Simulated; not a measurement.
# Tl4Ge5Sm2, r2SCAN: a self-consistent calculation at fixed positions

Program: an electronic-structure code (development build), plane waves with its own PAW datasets. The cell is a known structure type with other elements put in, then strained and with its atoms displaced. It was generated, and needn't be a real material.

## Input

Lengths are in Å, energies in eV and positions fractional. Keys for the starting density, mixing and convergence are left out.

```yaml
crystal:
  lattice:
    - [-0.048129, 4.510611, 0.074993]
    - [4.381059, -0.048129, 0.000964]
    - [2.163738, 2.019066, -13.01047]
  atoms:
    - { symbol: Tl, position: [0.422903, 0.396102, 0.129423] }
    - { symbol: Ge, position: [0.127747, 0.19773, 0.704473] }
    - { symbol: Tl, position: [0.497134, 0.530017, 0.918458] }
    - { symbol: Sm, position: [0.699909, 0.645905, 0.637767] }
    - { symbol: Sm, position: [0.004542, 0.048716, 0.009705] }
    - { symbol: Ge, position: [0.229985, 0.791557, 0.422303] }
    - { symbol: Ge, position: [0.785374, 0.277907, 0.429703] }
    - { symbol: Ge, position: [0.316628, 0.876332, 0.205457] }
    - { symbol: Ge, position: [0.884489, 0.415837, 0.184778] }
    - { symbol: Tl, position: [0.08781, 0.624655, 0.826421] }
    - { symbol: Tl, position: [0.628033, 0.136641, 0.810112] }
kpoints:
  mp_grid: { grid: [4, 4, 2], shift: [0.0, 0.0, 0.0] }
magnetization:
  spin_polarized: false
scf:
  occupations: { method: gaussian, width: 0.0739 }
  lower_state_search: standard
hamiltonian:
  pseudopotentials: { kind: paw }
  xc: r2scan
basis:
  ecutwfc: 500
```

## Result

- Free energy: -83846.5569 eV per cell, -7622.4143 eV per atom (its zero depends on the PAW datasets)
- Energy extrapolated to zero smearing: -83846.5481 eV per cell
- Valence electrons: 154
- k-points at the start of the run: 20
- Spin: not polarised

Electrons near each atom are the smooth valence density's integral over a sphere (radii in Å: Tl 1.40, Ge 1.40, Sm 1.40). The spheres may overlap, only waves up to 11 Å⁻¹ are summed, and the values aren't ionic charges.

| Atom | Electrons |
|---|---|
| Tl 1 | 11.96 |
| Ge 2 | 13.17 |
| Tl 3 | 12.00 |
| Sm 4 | 13.74 |
| Sm 5 | 13.83 |
| Ge 6 | 12.51 |
| Ge 7 | 12.49 |
| Ge 8 | 13.06 |
| Ge 9 | 13.20 |
| Tl 10 | 11.86 |
| Tl 11 | 11.83 |

Long-wave Fourier components of the smooth valence density, as its integral over the cell times exp(-iG·r), in electrons:

| h k l | d, Å | Re | Im |
|---|---|---|---|
| 0 0 1 | 13.043 | 16.1 | 5.66 |
| 0 0 2 | 6.522 | -13.0 | -2.44 |
| 1 0 0 | 4.467 | 7.74 | -3.43 |
| 1 0 1 | 4.418 | -11.5 | -6.40 |
| 0 0 3 | 4.348 | -18.0 | -16.6 |
| 0 1 0 | 4.321 | -10.2 | -7.71 |
| 0 1 1 | 4.319 | -0.12 | -8.88 |
| 1 0 -1 | 4.057 | 6.14 | -9.05 |
| 1 0 2 | 3.949 | 3.24 | 6.34 |
| 0 1 -1 | 3.913 | -4.10 | -6.31 |
| 0 1 2 | 3.910 | -1.62 | 8.25 |
| 1 0 -2 | 3.468 | -0.77 | 7.62 |
| 1 0 3 | 3.357 | 4.38 | -10.6 |
| 0 1 -2 | 3.356 | 8.24 | -2.13 |

This state isn't known to be the ground state.
